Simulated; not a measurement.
# Na4H4, PBE: a self-consistent calculation at fixed positions

Program: an electronic-structure code (development build), plane waves with its own PAW datasets. The cell is strained, with displaced atoms. It was generated, and needn't be a real material.

## Input

Lengths are in Å, energies in eV and positions fractional. Keys for the starting density, mixing and convergence are left out.

```yaml
crystal:
  lattice:
    - [-2.485656, 4.820498, 2.442703]
    - [2.338438, -2.45465, 4.826989]
    - [2.425139, 2.412262, -0.064544]
  atoms:
    - { symbol: Na, position: [0.006482, 0.002951, 0.996844] }
    - { symbol: Na, position: [0.977689, 0.486723, 0.566155] }
    - { symbol: Na, position: [0.504461, 0.755055, 0.730663] }
    - { symbol: Na, position: [0.520819, 0.24471, 0.242231] }
    - { symbol: H, position: [0.22403, 0.36535, 0.914604] }
    - { symbol: H, position: [0.245782, 0.889117, 0.402239] }
    - { symbol: H, position: [0.766563, 0.110543, 0.610687] }
    - { symbol: H, position: [0.74351, 0.601213, 0.116481] }
kpoints:
  mp_grid: { grid: [3, 3, 6], shift: [0.5, 0.5, 0.0] }
magnetization:
  spin_polarized: false
scf:
  occupations: { method: cold, width: 0.1407 }
  lower_state_search: "off"
hamiltonian:
  pseudopotentials: { kind: paw }
  xc: pbe
basis:
  ecutwfc: 420
```

## Result

- Free energy: -6010.5706 eV per cell, -751.3213 eV per atom (its zero depends on the PAW datasets)
- Energy extrapolated to zero smearing: -6010.5706 eV per cell
- Valence electrons: 40
- k-points at the start of the run: 28
- Spin: not polarised

Electrons near each atom are the smooth valence density's integral over a sphere (radii in Å: Na 1.40, H 0.66). The spheres may overlap, only waves up to 11 Å⁻¹ are summed, and the values aren't ionic charges.

| Atom | Electrons |
|---|---|
| Na 1 | 8.30 |
| Na 2 | 8.30 |
| Na 3 | 8.26 |
| Na 4 | 8.28 |
| H 5 | 0.62 |
| H 6 | 0.62 |
| H 7 | 0.63 |
| H 8 | 0.63 |

Long-wave Fourier components of the smooth valence density, as its integral over the cell times exp(-iG·r), in electrons:

| h k l | d, Å | Re | Im |
|---|---|---|---|
| 0 1 0 | 5.815 | 0.62 | -0.99 |
| 1 0 0 | 5.653 | 0.27 | 2.03 |
| 1 -1 0 | 4.437 | -1.17 | -0.44 |
| 1 1 0 | 3.755 | 0.41 | -2.39 |
| 0 0 1 | 3.296 | 0.10 | 2.80 |
| 1 0 1 | 3.249 | 1.43 | 1.83 |
| 1 -1 1 | 2.935 | -0.28 | -2.42 |
| 0 2 0 | 2.908 | 0.38 | 0.85 |
| 0 1 1 | 2.889 | -0.97 | -3.23 |
| 0 1 -1 | 2.846 | 22.1 | 1.39 |
| 2 0 0 | 2.826 | 22.4 | -0.97 |
| 1 -2 0 | 2.779 | 22.7 | -1.01 |
| 1 1 1 | 2.747 | 22.6 | -1.45 |
| 2 -1 0 | 2.725 | 1.77 | -1.71 |

This state isn't known to be the ground state.
